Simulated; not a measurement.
# B2La2N2Ni2, PBE with spin-orbit coupling: a self-consistent calculation at fixed positions

Program: an electronic-structure code (development build), plane waves with its own PAW datasets. The cell matches entry 1511203 of the Crystallography Open Database, at 1.007 times its volume per atom.

## Input

Lengths are in Å, energies in eV and positions fractional. Keys for the starting density, mixing and convergence are left out.

```yaml
crystal:
  lattice:
    - [3.738867, 0.0, 0.0]
    - [0.0, 3.738867, 0.0]
    - [0.0, 0.0, 7.658162]
  atoms:
    - { symbol: B, position: [0.75, 0.75, 0.44] }
    - { symbol: B, position: [0.25, 0.25, 0.56] }
    - { symbol: La, position: [0.25, 0.25, 0.17] }
    - { symbol: La, position: [0.75, 0.75, 0.83] }
    - { symbol: "N", position: [0.75, 0.75, 0.18] }
    - { symbol: "N", position: [0.25, 0.25, 0.82] }
    - { symbol: Ni, position: [0.75, 0.25, 0.5], spin: 2, spin_axis: [0.0, 0.0, 1.0] }
    - { symbol: Ni, position: [0.25, 0.75, 0.5], spin: 2, spin_axis: [0.0, 0.0, 1.0] }
kpoints:
  mp_grid: { grid: [5, 5, 3], shift: [0.5, 0.5, 0.5] }
magnetization:
  noncollinear: true
  spin_orbit: true
scf:
  occupations: { method: fermi_dirac }
hamiltonian:
  pseudopotentials: { kind: paw_fr }
  xc: pbe
basis:
  ecutwfc: 420
```

## Result

- Free energy: -25274.8247 eV per cell, -3159.3531 eV per atom (its zero depends on the PAW datasets)
- Energy extrapolated to zero smearing: -25274.7758 eV per cell
- Valence electrons: 74
- k-points at the start of the run: 12
- Spin: spinor wavefunctions, with every site's spin moment under 0.01 μB

Electrons near each atom are the smooth valence density's integral over a sphere (radii in Å: B 1.15, La 1.40, N 1.02, Ni 1.38). The spheres may overlap, only waves up to 11 Å⁻¹ are summed, and the values aren't ionic charges.

| Atom | Electrons |
|---|---|
| B 1 | 3.20 |
| B 2 | 3.20 |
| La 3 | 8.31 |
| La 4 | 8.31 |
| N 5 | 4.69 |
| N 6 | 4.69 |
| Ni 7 | 18.64 |
| Ni 8 | 18.64 |

Long-wave Fourier components of the smooth valence density, as its integral over the cell times exp(-iG·r), in electrons:

| h k l | d, Å | Re | Im |
|---|---|---|---|
| 0 0 1 | 7.658 | -26.3 | 0.00 |
| 0 0 2 | 3.829 | 21.5 | 0.00 |
| 0 1 1 | 3.360 | -0.50 | 0.00 |
| 0 1 -1 | 3.360 | 0.50 | 0.00 |
| 1 0 1 | 3.360 | -0.50 | 0.00 |
| 1 0 -1 | 3.360 | 0.50 | 0.00 |
| 0 1 2 | 2.675 | -2.08 | 0.00 |
| 0 1 -2 | 2.675 | 2.08 | 0.00 |
| 1 0 2 | 2.675 | -2.08 | 0.00 |
| 1 0 -2 | 2.675 | 2.08 | 0.00 |
| 1 1 0 | 2.644 | 10.8 | 0.00 |
| 1 -1 0 | 2.644 | -10.8 | 0.00 |
| 0 0 3 | 2.553 | -37.7 | 0.00 |
| 1 1 1 | 2.499 | -28.0 | 0.00 |

This state isn't known to be the ground state.
